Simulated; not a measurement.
# PdF4C2H6, PBE: a self-consistent calculation at fixed positions

Program: an electronic-structure code (development build), plane waves with its own PAW datasets. The system is an isolated atom, molecule or cluster in a periodic box.

## Input

Lengths are in Å, energies in eV and positions fractional. Keys for the starting density, mixing and convergence are left out.

```yaml
crystal:
  lattice:
    - [15.765952, 0.0, 0.0]
    - [0.0, 15.765952, 0.0]
    - [0.0, 0.0, 15.765952]
  atoms:
    - { symbol: Pd, position: [0.5, 0.5, 0.5] }
    - { symbol: F, position: [0.616768074, 0.5, 0.5] }
    - { symbol: F, position: [0.5, 0.616768074, 0.5] }
    - { symbol: F, position: [0.383231926, 0.5, 0.5] }
    - { symbol: F, position: [0.5, 0.383231926, 0.5] }
    - { symbol: C, position: [0.5, 0.5, 0.624655832] }
    - { symbol: H, position: [0.5, 0.565263375, 0.64747082] }
    - { symbol: H, position: [0.443480259, 0.467368312, 0.64747082] }
    - { symbol: H, position: [0.556519741, 0.467368312, 0.64747082] }
    - { symbol: C, position: [0.5, 0.5, 0.375344168] }
    - { symbol: H, position: [0.5, 0.565263375, 0.35252918] }
    - { symbol: H, position: [0.556519741, 0.467368312, 0.35252918] }
    - { symbol: H, position: [0.443480259, 0.467368312, 0.35252918] }
kpoints:
  mp_grid: { grid: [1, 1, 1], shift: [0.0, 0.0, 0.0] }
magnetization:
  spin_polarized: false
scf:
  occupations: { method: fermi_dirac }
  lower_state_search: "off"
hamiltonian:
  pseudopotentials: { kind: paw }
  xc: pbe
basis:
  ecutwfc: 420
```

## Result

- Free energy: -10796.6037 eV per cell, -830.5080 eV per atom (its zero depends on the PAW datasets)
- Energy extrapolated to zero smearing: -10796.4798 eV per cell
- Valence electrons: 60
- k-points at the start of the run: 1
- Spin: not polarised

Electrons near each atom are the smooth valence density's integral over a sphere (radii in Å: Pd 1.40, F 0.96, C 1.06, H 0.66). The spheres may overlap, only waves up to 11 Å⁻¹ are summed, and the values aren't ionic charges.

| Atom | Electrons |
|---|---|
| Pd 1 | 18.75 |
| F 2 | 6.67 |
| F 3 | 6.67 |
| F 4 | 6.67 |
| F 5 | 6.67 |
| C 6 | 4.38 |
| H 7 | 0.86 |
| H 8 | 0.86 |
| H 9 | 0.86 |
| C 10 | 4.38 |
| H 11 | 0.86 |
| H 12 | 0.86 |
| H 13 | 0.86 |

Long-wave Fourier components of the smooth valence density, as its integral over the cell times exp(-iG·r), in electrons:

| h k l | d, Å | Re | Im |
|---|---|---|---|
| 0 0 1 | 15.766 | -54.7 | 0.00 |
| 0 1 0 | 15.766 | -55.2 | -0.01 |
| 1 0 0 | 15.766 | -55.2 | 0.00 |
| 0 1 1 | 11.148 | 50.1 | 0.01 |
| 0 1 -1 | 11.148 | 50.1 | 0.01 |
| 1 0 1 | 11.148 | 50.1 | 0.00 |
| 1 0 -1 | 11.148 | 50.1 | 0.00 |
| 1 1 0 | 11.148 | 50.5 | -0.03 |
| 1 -1 0 | 11.148 | 50.5 | 0.03 |
| 1 1 1 | 9.102 | -45.7 | 0.02 |
| 1 1 -1 | 9.102 | -45.7 | 0.02 |
| 1 -1 1 | 9.102 | -45.7 | -0.02 |
| 1 -1 -1 | 9.102 | -45.7 | -0.02 |
| 0 0 2 | 7.883 | 42.6 | 0.00 |

This state isn't known to be the ground state.
